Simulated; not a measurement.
# Cr2F6, r2SCAN +U: a self-consistent calculation at fixed positions

Program: an electronic-structure code (development build), plane waves with its own PAW datasets. The cell matches entry 2102653 of the Crystallography Open Database, at 0.973 times its volume per atom.

## Input

Lengths are in Å, energies in eV and positions fractional. Keys for the starting density, mixing and convergence are left out.

```yaml
crystal:
  lattice:
    - [4.866357, 0.0, 0.0]
    - [-2.433179, 1.404798, 4.369802]
    - [2.433179, -4.214395, 0.0]
  atoms:
    - { symbol: Cr, position: [0.0, 0.0, 0.0], spin: 3.0 }
    - { symbol: Cr, position: [0.5, 0.5, 0.5], spin: -3.0 }
    - { symbol: F, position: [0.8771, 0.75, 0.25] }
    - { symbol: F, position: [0.25, 0.75, 0.6229] }
    - { symbol: F, position: [0.6229, 0.75, 0.8771] }
    - { symbol: F, position: [0.1229, 0.25, 0.75] }
    - { symbol: F, position: [0.75, 0.25, 0.3771] }
    - { symbol: F, position: [0.3771, 0.25, 0.1229] }
kpoints:
  mp_grid: { grid: [5, 4, 5], shift: [0.5, 0.5, 0.5] }
magnetization:
  spin_polarized: true
scf:
  occupations: { method: fermi_dirac }
hamiltonian:
  pseudopotentials: { kind: paw }
  xc: r2scan
  hubbard:
    projectors: all-electron-ortho-atomic
    sites: [{ species: Cr, l: d, u_eff: 2.56 }]
    double_counting: amf
basis:
  ecutwfc: 500
```

## Result

- Free energy: -11633.1129 eV per cell, -1454.1391 eV per atom (its zero depends on the PAW datasets)
- Energy extrapolated to zero smearing: -11633.1129 eV per cell
- Valence electrons: 70
- k-points at the start of the run: 50
- Spin: collinear
- Total spin moment of the cell: about 0.0 μB

Electrons near each atom are the smooth valence density's integral over a sphere (radii in Å: Cr 1.40, F 0.96). The spheres may overlap, only waves up to 11 Å⁻¹ are summed, and the values aren't ionic charges. The spin moments are the program's own, from other spheres that don't overlap.

| Atom | Electrons | Spin moment, μB |
|---|---|---|
| Cr 1 | 14.46 | 2.28 |
| Cr 2 | 14.46 | -2.28 |
| F 3 | 6.81 | 0.00 |
| F 4 | 6.81 | 0.00 |
| F 5 | 6.81 | 0.00 |
| F 6 | 6.81 | 0.00 |
| F 7 | 6.81 | 0.00 |
| F 8 | 6.81 | 0.00 |

Long-wave Fourier components of the smooth valence density, as its integral over the cell times exp(-iG·r), in electrons:

| h k l | d, Å | Re | Im |
|---|---|---|---|
| 1 0 1 | 3.545 | 24.7 | 0.00 |
| 1 -1 0 | 3.545 | 24.7 | 0.00 |
| 0 1 -1 | 3.545 | 24.7 | 0.00 |
| 0 1 1 | 2.587 | 12.6 | 0.00 |
| 1 1 0 | 2.587 | 12.6 | 0.00 |
| 1 -2 1 | 2.587 | 12.6 | 0.00 |
| 2 -1 1 | 2.433 | 2.25 | 0.00 |
| 1 -1 2 | 2.433 | 2.25 | 0.00 |
| 1 0 -1 | 2.433 | 2.25 | 0.00 |
| 0 2 0 | 2.185 | -11.8 | 0.00 |
| 2 0 1 | 2.126 | 20.8 | 0.00 |
| 2 -2 1 | 2.126 | -20.8 | 0.00 |
| 1 0 2 | 2.126 | -20.8 | 0.00 |
| 1 -2 2 | 2.126 | 20.8 | 0.00 |

This state isn't known to be the ground state.
